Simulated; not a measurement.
# Si2CeMn2, a composed functional: a self-consistent calculation at fixed positions

Program: an electronic-structure code (development build), plane waves with its own PAW datasets. The cell is a known structure type with other elements put in, then strained and with its atoms displaced. It was generated, and needn't be a real material.

## Input

Lengths are in Å, energies in eV and positions fractional. Keys for the starting density, mixing and convergence are left out.

```yaml
crystal:
  lattice:
    - [-0.000111, 4.070291, -0.049217]
    - [4.056479, -0.000111, -0.011501]
    - [2.043207, 2.099381, -5.256264]
  atoms:
    - { symbol: Si, position: [0.367345, 0.372658, 0.240063] }
    - { symbol: Si, position: [0.631445, 0.620151, 0.743079] }
    - { symbol: Ce, position: [0.995744, 0.048746, 0.974338] }
    - { symbol: Mn, position: [0.725922, 0.250984, 0.531752] }
    - { symbol: Mn, position: [0.250263, 0.776525, 0.482102] }
kpoints:
  mp_grid: { grid: [5, 5, 4], shift: [0.0, 0.5, 0.0] }
magnetization:
  spin_polarized: false
scf:
  occupations: { method: cold, width: 0.0844 }
  lower_state_search: "off"
hamiltonian:
  pseudopotentials: { kind: paw }
  xc:
    exchange: { pbe: { weight: 1.0, kappa: 1.042, mu: 0.1163 } }
    correlation: lda
basis:
  ecutwfc: 420
```

## Result

- Free energy: -15577.2151 eV per cell, -3115.4430 eV per atom (its zero depends on the PAW datasets)
- Energy extrapolated to zero smearing: -15577.2148 eV per cell
- Valence electrons: 50
- k-points at the start of the run: 51
- Spin: not polarised

Electrons near each atom are the smooth valence density's integral over a sphere (radii in Å: Si 1.40, Ce 1.40, Mn 1.40). The spheres may overlap, only waves up to 11 Å⁻¹ are summed, and the values aren't ionic charges.

| Atom | Electrons |
|---|---|
| Si 1 | 3.58 |
| Si 2 | 3.79 |
| Ce 3 | 9.36 |
| Mn 4 | 14.74 |
| Mn 5 | 14.70 |

Long-wave Fourier components of the smooth valence density, as its integral over the cell times exp(-iG·r), in electrons:

| h k l | d, Å | Re | Im |
|---|---|---|---|
| 0 0 1 | 5.225 | -17.6 | 2.53 |
| 1 0 1 | 3.824 | 1.62 | 1.00 |
| 0 1 1 | 3.789 | 5.53 | -1.39 |
| 0 1 0 | 3.774 | 5.37 | -2.18 |
| 1 0 0 | 3.761 | 2.04 | 0.04 |
| 1 -1 0 | 2.873 | -14.1 | -1.96 |
| 1 1 1 | 2.873 | -14.2 | 0.80 |
| 1 0 2 | 2.679 | 9.02 | 1.31 |
| 0 1 2 | 2.650 | 0.25 | 0.99 |
| 0 1 -1 | 2.635 | -0.34 | -1.42 |
| 1 0 -1 | 2.615 | 8.84 | 0.00 |
| 0 0 2 | 2.612 | 19.7 | -0.63 |
| 1 1 2 | 2.540 | 21.5 | -1.69 |
| 1 -1 1 | 2.532 | 21.0 | 3.67 |

This state isn't known to be the ground state.
